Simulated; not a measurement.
# Si2Pt2LaB, a composed functional: a self-consistent calculation at fixed positions

Program: an electronic-structure code (development build), plane waves with its own PAW datasets. The cell is a crystal's, with a point defect. It was generated, and needn't be a real material.

## Input

Lengths are in Å, energies in eV and positions fractional. Keys for the starting density, mixing and convergence are left out.

```yaml
crystal:
  lattice:
    - [0.02131, 4.417738, -0.042242]
    - [4.443687, 0.02131, 0.008861]
    - [2.222341, 2.267944, -5.149224]
  atoms:
    - { symbol: Si, position: [0.359743, 0.376608, 0.282839] }
    - { symbol: Si, position: [0.615295, 0.634154, 0.757075] }
    - { symbol: Pt, position: [0.74297, 0.245105, 0.492456] }
    - { symbol: Pt, position: [0.228722, 0.753229, 0.50099] }
    - { symbol: La, position: [0.009924, 0.002921, 0.984043] }
    - { symbol: B, position: [0.69735, 0.530635, 0.022971] }
kpoints:
  mp_grid: { grid: [5, 5, 4], shift: [0.0, 0.5, 0.5] }
magnetization:
  spin_polarized: false
scf:
  occupations: { method: fermi_dirac, width: 0.0171 }
  lower_state_search: "off"
hamiltonian:
  pseudopotentials: { kind: paw }
  xc: { exchange: r2scan, correlation: pbe }
basis:
  ecutwfc: 500
```

## Result

- Free energy: -32769.0512 eV per cell, -5461.5085 eV per atom (its zero depends on the PAW datasets)
- Energy extrapolated to zero smearing: -32769.0497 eV per cell
- Valence electrons: 58
- k-points at the start of the run: 50
- Spin: not polarised

Electrons near each atom are the smooth valence density's integral over a sphere (radii in Å: Si 1.40, Pt 1.40, La 1.40, B 1.15). The spheres may overlap, only waves up to 11 Å⁻¹ are summed, and the values aren't ionic charges.

| Atom | Electrons |
|---|---|
| Si 1 | 4.34 |
| Si 2 | 3.99 |
| Pt 3 | 17.12 |
| Pt 4 | 17.12 |
| La 5 | 8.25 |
| B 6 | 3.69 |

Long-wave Fourier components of the smooth valence density, as its integral over the cell times exp(-iG·r), in electrons:

| h k l | d, Å | Re | Im |
|---|---|---|---|
| 0 0 1 | 5.132 | -20.7 | -0.16 |
| 1 0 1 | 4.085 | 2.48 | 2.50 |
| 0 1 0 | 4.084 | 1.90 | 0.43 |
| 0 1 1 | 4.072 | -0.03 | 1.62 |
| 1 0 0 | 4.029 | 3.71 | 1.59 |
| 1 1 1 | 3.148 | -16.0 | -4.49 |
| 1 -1 0 | 3.118 | -15.0 | -3.25 |
| 1 0 2 | 2.730 | 4.31 | 1.71 |
| 0 1 -1 | 2.716 | 3.02 | -0.21 |
| 0 1 2 | 2.705 | 4.61 | 0.99 |
| 1 1 2 | 2.696 | 22.2 | 1.70 |
| 1 -1 1 | 2.684 | 23.0 | 0.92 |
| 1 0 -1 | 2.680 | 2.22 | 0.84 |
| 1 1 0 | 2.671 | 22.6 | 0.30 |

This state isn't known to be the ground state.
